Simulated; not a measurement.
# Sr2ZnN2, Hartree-Fock: a self-consistent calculation at fixed positions

Program: an electronic-structure code (development build), plane waves with its own PAW datasets. The cell is strained, with displaced atoms. It was generated, and needn't be a real material.

## Input

Lengths are in Å, energies in eV and positions fractional. Keys for the starting density, mixing and convergence are left out.

```yaml
crystal:
  lattice:
    - [0.027131, 3.985861, 0.08882]
    - [3.938862, 0.027131, 0.025647]
    - [1.939989, 1.857553, -6.568516]
  atoms:
    - { symbol: Sr, position: [0.316409, 0.336772, 0.319044] }
    - { symbol: Sr, position: [0.63695, 0.64557, 0.690074] }
    - { symbol: Zn, position: [0.00243, 0.020375, 0.999418] }
    - { symbol: "N", position: [0.197391, 0.171732, 0.706747] }
    - { symbol: "N", position: [0.878851, 0.879791, 0.268435] }
kpoints:
  mp_grid: { grid: [3, 3, 2], shift: [0, 0, 0] }
magnetization:
  spin_polarized: false
scf:
  occupations: { method: fermi_dirac }
hamiltonian:
  pseudopotentials: { kind: paw }
  xc: hf
basis:
  ecutwfc: 420
```

## Result

The hybrid ran on the mesh above. Its free energy and density were then corrected to a 5×5×3 mesh, by adding the change that a PBE run showed between the two meshes.

- Free energy: -11041.8104 eV per cell, -2208.3621 eV per atom (its zero depends on the PAW datasets)
- Valence electrons: 42
- k-points at the start of the run: 10
- Spin: not polarised

Electrons near each atom are the smooth valence density's integral over a sphere (radii in Å: Sr 1.40, Zn 1.40, N 1.02). The spheres may overlap, only waves up to 11 Å⁻¹ are summed, and the values aren't ionic charges.

| Atom | Electrons |
|---|---|
| Sr 1 | 8.01 |
| Sr 2 | 7.99 |
| Zn 3 | 11.88 |
| N 4 | 4.79 |
| N 5 | 4.85 |

Long-wave Fourier components of the smooth valence density, as the integral over the cell of the density times exp(-iG·r), in electrons:

| h k l | d, Å | Re | Im |
|---|---|---|---|
| 0 0 1 | 6.620 | 2.49 | 0.07 |
| 1 0 0 | 3.862 | 7.81 | -2.20 |
| 0 1 0 | 3.788 | 7.95 | -2.42 |
| 1 0 1 | 3.768 | 9.02 | -1.87 |
| 0 1 1 | 3.762 | 8.79 | -1.79 |
| 0 0 2 | 3.310 | -5.89 | -0.72 |
| 1 0 -1 | 3.025 | 11.2 | 3.54 |
| 0 1 -1 | 2.957 | 11.1 | 1.15 |
| 0 1 2 | 2.920 | 11.2 | -0.99 |
| 1 0 2 | 2.893 | 11.4 | 1.15 |
| 1 1 1 | 2.819 | 22.8 | -1.83 |
| 1 -1 0 | 2.782 | 23.0 | 1.15 |
| 1 1 0 | 2.632 | 2.72 | -0.89 |
| 1 -1 -1 | 2.585 | 2.78 | 0.72 |

This state isn't known to be the ground state.
